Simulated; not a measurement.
# Sr2S2Cu2F2, r2SCAN +U: a self-consistent calculation at fixed positions

Program: an electronic-structure code (development build), plane waves with its own PAW datasets. The cell matches entry 1528746 of the Crystallography Open Database, at 1.029 times its volume per atom.

## Input

Lengths are in Å, energies in eV and positions fractional. Keys for the starting density, mixing and convergence are left out.

```yaml
crystal:
  lattice:
    - [3.994362, 0.0, 0.0]
    - [0.0, 3.994362, 0.0]
    - [0.0, 0.0, 8.742968]
  atoms:
    - { symbol: Sr, position: [0.25, 0.25, 0.1677] }
    - { symbol: Sr, position: [0.75, 0.75, 0.8323] }
    - { symbol: S, position: [0.25, 0.25, 0.6648] }
    - { symbol: S, position: [0.75, 0.75, 0.3352] }
    - { symbol: Cu, position: [0.25, 0.75, 0.0] }
    - { symbol: Cu, position: [0.75, 0.25, 0.0] }
    - { symbol: F, position: [0.25, 0.75, 0.5] }
    - { symbol: F, position: [0.75, 0.25, 0.5] }
kpoints:
  mp_grid: { grid: [5, 5, 2], shift: [0.0, 0.0, 0.0] }
magnetization:
  spin_polarized: true
  magnetic_field: -32.81
scf:
  occupations: { method: fermi_dirac }
hamiltonian:
  pseudopotentials: { kind: paw }
  xc: r2scan
  hubbard:
    projectors: all-electron-ortho-atomic
    sites: [{ species: Cu, l: d, u_eff: 2.52 }]
basis:
  ecutwfc: 500
```

## Result

- Free energy: -23795.2542 eV per cell, -2974.4068 eV per atom (its zero depends on the PAW datasets)
- Energy extrapolated to zero smearing: -23795.1872 eV per cell
- Valence electrons: 84
- k-points at the start of the run: 12
- Spin: collinear
- Total spin moment of the cell: about -3.7 μB

Electrons near each atom are the smooth valence density's integral over a sphere (radii in Å: Sr 1.40, S 1.32, Cu 1.40, F 0.96). The spheres may overlap, only waves up to 11 Å⁻¹ are summed, and the values aren't ionic charges. The spin moments are the program's own, from other spheres that don't overlap.

| Atom | Electrons | Spin moment, μB |
|---|---|---|
| Sr 1 | 8.38 | -0.03 |
| Sr 2 | 8.38 | -0.03 |
| S 3 | 4.92 | -0.92 |
| S 4 | 4.92 | -0.92 |
| Cu 5 | 18.75 | -0.06 |
| Cu 6 | 18.75 | -0.06 |
| F 7 | 6.57 | -0.46 |
| F 8 | 6.57 | -0.46 |

Long-wave Fourier components of the smooth valence density, as its integral over the cell times exp(-iG·r), in electrons:

| h k l | d, Å | Re | Im |
|---|---|---|---|
| 0 0 1 | 8.743 | 26.2 | 0.00 |
| 0 0 2 | 4.372 | 35.3 | 0.00 |
| 0 1 1 | 3.633 | -3.96 | 0.00 |
| 0 1 -1 | 3.633 | 3.96 | 0.00 |
| 1 0 1 | 3.633 | -3.96 | 0.00 |
| 1 0 -1 | 3.633 | 3.96 | 0.00 |
| 0 1 2 | 2.949 | -12.0 | 0.00 |
| 0 1 -2 | 2.949 | 12.0 | 0.00 |
| 1 0 2 | 2.949 | -12.0 | 0.00 |
| 1 0 -2 | 2.949 | 12.0 | 0.00 |
| 0 0 3 | 2.914 | 14.0 | 0.00 |
| 1 1 0 | 2.824 | 25.9 | 0.00 |
| 1 -1 0 | 2.824 | -25.9 | 0.00 |
| 1 1 1 | 2.688 | 15.4 | 0.00 |

This state isn't known to be the ground state.
